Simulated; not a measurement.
# Ba2YO6Re, r2SCAN: a self-consistent calculation at fixed positions

Program: an electronic-structure code (development build), plane waves with its own PAW datasets. The cell is strained, with displaced atoms. It was generated, and needn't be a real material.

## Input

Lengths are in Å, energies in eV and positions fractional. Keys for the starting density, mixing and convergence are left out.

```yaml
crystal:
  lattice:
    - [0.007633, 4.138744, 4.127456]
    - [4.14341, 0.023096, 4.111992]
    - [4.151977, 4.131849, 0.014528]
  atoms:
    - { symbol: Ba, position: [0.25105, 0.259162, 0.237075] }
    - { symbol: Ba, position: [0.755017, 0.749111, 0.76001] }
    - { symbol: "Y", position: [0.515959, 0.487689, 0.486437] }
    - { symbol: O, position: [0.768736, 0.245157, 0.252256] }
    - { symbol: O, position: [0.241321, 0.76504, 0.264821] }
    - { symbol: O, position: [0.246029, 0.770096, 0.743878] }
    - { symbol: O, position: [0.752351, 0.24402, 0.760927] }
    - { symbol: O, position: [0.243823, 0.25078, 0.731016] }
    - { symbol: O, position: [0.74686, 0.75161, 0.245536] }
    - { symbol: Re, position: [0.006148, 0.993108, 0.010393] }
kpoints:
  mp_grid: { grid: [4, 4, 4], shift: [0.5, 0.0, 0.5] }
magnetization:
  spin_polarized: false
scf:
  occupations: { method: fermi_dirac }
  lower_state_search: "off"
hamiltonian:
  pseudopotentials: { kind: paw }
  xc: r2scan
basis:
  ecutwfc: 500
```

## Result

- Free energy: -30092.4012 eV per cell, -3009.2401 eV per atom (its zero depends on the PAW datasets)
- Energy extrapolated to zero smearing: -30092.3079 eV per cell
- Valence electrons: 82
- k-points at the start of the run: 32
- Spin: not polarised

Electrons near each atom are the smooth valence density's integral over a sphere (radii in Å: Ba 1.40, Y 1.40, O 0.95, Re 1.40). The spheres may overlap, only waves up to 11 Å⁻¹ are summed, and the values aren't ionic charges.

| Atom | Electrons |
|---|---|
| Ba 1 | 7.38 |
| Ba 2 | 7.38 |
| Y 3 | 9.81 |
| O 4 | 5.80 |
| O 5 | 5.76 |
| O 6 | 5.71 |
| O 7 | 5.73 |
| O 8 | 5.74 |
| O 9 | 5.76 |
| Re 10 | 13.82 |

Long-wave Fourier components of the smooth valence density, as its integral over the cell times exp(-iG·r), in electrons:

| h k l | d, Å | Re | Im |
|---|---|---|---|
| 1 1 1 | 4.782 | 2.72 | -0.98 |
| 1 0 0 | 4.771 | 4.89 | 0.32 |
| 0 0 1 | 4.760 | 3.40 | -1.38 |
| 0 1 0 | 4.747 | 4.66 | -0.18 |
| 0 1 1 | 4.144 | 17.1 | 1.04 |
| 1 0 1 | 4.124 | 17.2 | 0.28 |
| 1 1 0 | 4.112 | 17.2 | -0.94 |
| 1 1 2 | 2.929 | 10.5 | 3.27 |
| 2 1 1 | 2.922 | 10.5 | -2.97 |
| 1 0 -1 | 2.919 | 10.4 | 0.89 |
| 1 2 1 | 2.919 | 10.5 | -0.48 |
| 1 -1 0 | 2.917 | 10.5 | -1.64 |
| 0 1 -1 | 2.901 | 10.3 | 0.31 |
| 1 2 2 | 2.500 | 2.39 | -1.14 |

This state isn't known to be the ground state.
